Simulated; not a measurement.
# Cs2Tm2Zn2Te6, PBE: a self-consistent calculation at fixed positions

Program: an electronic-structure code (development build), plane waves with its own PAW datasets. The cell is strained, with displaced atoms. It was generated, and needn't be a real material.

## Input

Lengths are in Å, energies in eV and positions fractional. Keys for the starting density, mixing and convergence are left out.

```yaml
crystal:
  lattice:
    - [4.370375, 0.07865, -0.088801]
    - [2.034007, -7.944335, -0.11794]
    - [0.235238, -0.101348, -11.568366]
  atoms:
    - { symbol: Cs, position: [0.817339, 0.499955, 0.741988] }
    - { symbol: Cs, position: [0.199588, 0.483579, 0.274944] }
    - { symbol: Tm, position: [0.956445, 0.035693, 0.002378] }
    - { symbol: Tm, position: [0.013782, 0.973924, 0.500476] }
    - { symbol: Zn, position: [0.477882, 0.068383, 0.763011] }
    - { symbol: Zn, position: [0.555708, 0.903943, 0.254534] }
    - { symbol: Te, position: [0.35002, 0.256185, 0.949258] }
    - { symbol: Te, position: [0.573931, 0.746666, 0.480948] }
    - { symbol: Te, position: [0.624308, 0.770754, 0.040601] }
    - { symbol: Te, position: [0.329444, 0.201699, 0.550758] }
    - { symbol: Te, position: [0.050294, 0.875427, 0.735605] }
    - { symbol: Te, position: [0.887488, 0.151734, 0.241154] }
kpoints:
  mp_grid: { grid: [4, 3, 2], shift: [0.5, 0.5, 0.0] }
magnetization:
  spin_polarized: false
scf:
  occupations: { method: fermi_dirac, width: 0.0897 }
  lower_state_search: "off"
hamiltonian:
  pseudopotentials: { kind: paw }
  xc: pbe
basis:
  ecutwfc: 420
```

## Result

- Free energy: -85691.6815 eV per cell, -7140.9735 eV per atom (its zero depends on the PAW datasets)
- Energy extrapolated to zero smearing: -85691.3182 eV per cell
- Valence electrons: 184
- k-points at the start of the run: 12
- Spin: not polarised

Electrons near each atom are the smooth valence density's integral over a sphere (radii in Å: Cs 1.40, Tm 1.40, Zn 1.40, Te 1.40). The spheres may overlap, only waves up to 11 Å⁻¹ are summed, and the values aren't ionic charges.

| Atom | Electrons |
|---|---|
| Cs 1 | 6.70 |
| Cs 2 | 6.71 |
| Tm 3 | 20.93 |
| Tm 4 | 21.08 |
| Zn 5 | 11.22 |
| Zn 6 | 11.02 |
| Te 7 | 14.25 |
| Te 8 | 14.21 |
| Te 9 | 14.15 |
| Te 10 | 14.26 |
| Te 11 | 14.24 |
| Te 12 | 14.19 |

Long-wave Fourier components of the smooth valence density, as its integral over the cell times exp(-iG·r), in electrons:

| h k l | d, Å | Re | Im |
|---|---|---|---|
| 0 0 1 | 11.560 | -1.99 | 3.66 |
| 0 1 0 | 7.979 | 71.0 | -1.44 |
| 0 1 1 | 6.626 | 1.24 | -7.93 |
| 0 1 -1 | 6.508 | -3.65 | -14.1 |
| 0 0 2 | 5.780 | 27.1 | -4.48 |
| 0 1 2 | 4.724 | 23.0 | -3.03 |
| 0 1 -2 | 4.639 | 14.0 | 8.40 |
| 1 0 0 | 4.251 | 9.40 | 2.82 |
| 1 1 0 | 4.171 | 0.52 | -3.22 |
| 1 0 1 | 4.036 | 15.2 | 12.5 |
| 0 2 0 | 3.989 | 4.45 | -1.99 |
| 1 1 1 | 3.980 | -12.9 | 2.36 |
| 1 0 -1 | 3.946 | -16.9 | 9.48 |
| 1 1 -1 | 3.869 | 8.59 | 11.3 |

This state isn't known to be the ground state.
